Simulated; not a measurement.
# O2La2S, LDA: a self-consistent calculation at fixed positions

Program: an electronic-structure code (development build), plane waves with its own PAW datasets. The cell matches entry 2106402 of the Crystallography Open Database, at 1.042 times its volume per atom.

## Input

Lengths are in Å, energies in eV and positions fractional. Keys for the starting density, mixing and convergence are left out.

```yaml
crystal:
  lattice:
    - [4.105011, 0.0, 0.0]
    - [-2.052506, 3.555047, 0.0]
    - [0.0, 0.0, 7.034989]
  atoms:
    - { symbol: O, position: [0.6667, 0.3333, 0.6287] }
    - { symbol: O, position: [0.3333, 0.6667, 0.3713] }
    - { symbol: La, position: [0.66667, 0.33333, 0.27929] }
    - { symbol: La, position: [0.33333, 0.66667, 0.72071] }
    - { symbol: S, position: [0.0, 0.0, 0.0] }
kpoints:
  mp_grid: { grid: [5, 5, 3], shift: [0.0, 0.0, 0.5] }
magnetization:
  spin_polarized: false
scf:
  occupations: { method: cold, width: 0.0255 }
  lower_state_search: "off"
hamiltonian:
  pseudopotentials: { kind: paw }
  xc: lda
basis:
  ecutwfc: 420
```

## Result

- Free energy: -14143.1856 eV per cell, -2828.6371 eV per atom (its zero depends on the PAW datasets)
- Energy extrapolated to zero smearing: -14143.1856 eV per cell
- Valence electrons: 40
- k-points at the start of the run: 24
- Spin: not polarised

Electrons near each atom are the smooth valence density's integral over a sphere (radii in Å: O 0.95, La 1.40, S 1.32). The spheres may overlap, only waves up to 11 Å⁻¹ are summed, and the values aren't ionic charges.

| Atom | Electrons |
|---|---|
| O 1 | 5.62 |
| O 2 | 5.62 |
| La 3 | 8.20 |
| La 4 | 8.20 |
| S 5 | 5.33 |

Long-wave Fourier components of the smooth valence density, as its integral over the cell times exp(-iG·r), in electrons:

| h k l | d, Å | Re | Im |
|---|---|---|---|
| 0 0 1 | 7.035 | -5.92 | 0.00 |
| 0 1 0 | 3.555 | -6.81 | 0.00 |
| 1 0 0 | 3.555 | -6.81 | 0.00 |
| 1 -1 0 | 3.555 | -6.82 | 0.00 |
| 0 0 2 | 3.518 | -6.59 | 0.00 |
| 0 1 1 | 3.173 | 5.46 | 0.00 |
| 0 1 -1 | 3.173 | 8.67 | 0.00 |
| 1 0 1 | 3.173 | 8.67 | 0.00 |
| 1 0 -1 | 3.173 | 5.46 | 0.00 |
| 1 -1 1 | 3.173 | 5.46 | 0.00 |
| 1 -1 -1 | 3.173 | 8.68 | 0.00 |
| 0 1 2 | 2.500 | -0.41 | 0.00 |
| 0 1 -2 | 2.500 | 9.60 | 0.00 |
| 1 0 2 | 2.500 | 9.60 | 0.00 |

This state isn't known to be the ground state.
